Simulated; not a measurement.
# Al4Au4, PBE with spin-orbit coupling: a self-consistent calculation at fixed positions

Program: an electronic-structure code (development build), plane waves with its own PAW datasets. The cell is strained, with displaced atoms. It was generated, and needn't be a real material.

## Input

Lengths are in Å, energies in eV and positions fractional. Keys for the starting density, mixing and convergence are left out.

```yaml
crystal:
  lattice:
    - [6.394034, 0.054047, -0.178096]
    - [0.028111, 3.215641, 0.003653]
    - [-0.521929, 0.004005, 6.47865]
  atoms:
    - { symbol: Al, position: [0.345149, 0.200159, 0.933203] }
    - { symbol: Al, position: [0.683992, 0.70846, 0.133693] }
    - { symbol: Au, position: [0.483939, 0.196626, 0.288617] }
    - { symbol: Au, position: [0.508997, 0.808627, 0.600654] }
    - { symbol: Au, position: [0.016563, 0.278155, 0.181521] }
    - { symbol: Au, position: [0.983085, 0.7918, 0.821835] }
    - { symbol: Al, position: [0.874151, 0.250785, 0.542418] }
    - { symbol: Al, position: [0.162088, 0.77181, 0.423119] }
kpoints:
  mp_grid: { grid: [3, 6, 3], shift: [0.0, 0.0, 0.0] }
magnetization:
  noncollinear: true
  spin_orbit: true
scf:
  occupations: { method: fermi_dirac, width: 0.1077 }
hamiltonian:
  pseudopotentials: { kind: paw_fr }
  xc: pbe
basis:
  ecutwfc: 420
```

## Result

- Free energy: -54897.2975 eV per cell, -6862.1622 eV per atom (its zero depends on the PAW datasets)
- Energy extrapolated to zero smearing: -54897.2595 eV per cell
- Valence electrons: 88
- k-points at the start of the run: 28
- Spin: spinor wavefunctions, with every site's spin moment under 0.01 μB

Electrons near each atom are the smooth valence density's integral over a sphere (radii in Å: Al 1.40, Au 1.40). The spheres may overlap, only waves up to 11 Å⁻¹ are summed, and the values aren't ionic charges.

| Atom | Electrons |
|---|---|
| Al 1 | 2.13 |
| Al 2 | 2.51 |
| Au 3 | 18.46 |
| Au 4 | 18.11 |
| Au 5 | 18.23 |
| Au 6 | 18.00 |
| Al 7 | 2.42 |
| Al 8 | 2.71 |

Long-wave Fourier components of the smooth valence density, as its integral over the cell times exp(-iG·r), in electrons:

| h k l | d, Å | Re | Im |
|---|---|---|---|
| 0 0 1 | 6.462 | -3.86 | -7.67 |
| 1 0 0 | 6.358 | 0.45 | -0.82 |
| 1 0 -1 | 4.799 | 30.6 | -6.09 |
| 1 0 1 | 4.306 | 21.2 | 5.13 |
| 0 0 2 | 3.231 | -21.9 | -5.76 |
| 0 1 0 | 3.215 | 9.75 | -0.33 |
| 2 0 0 | 3.179 | 47.3 | 1.29 |
| 1 0 -2 | 3.015 | -8.30 | -5.25 |
| 2 0 -1 | 2.983 | -0.40 | 4.73 |
| 1 1 0 | 2.890 | -10.7 | -0.05 |
| 0 1 1 | 2.882 | -39.4 | -2.53 |
| 0 1 -1 | 2.875 | 31.8 | -9.25 |
| 1 -1 0 | 2.849 | -2.89 | 0.25 |
| 1 0 2 | 2.762 | -7.23 | 6.65 |

This state isn't known to be the ground state.
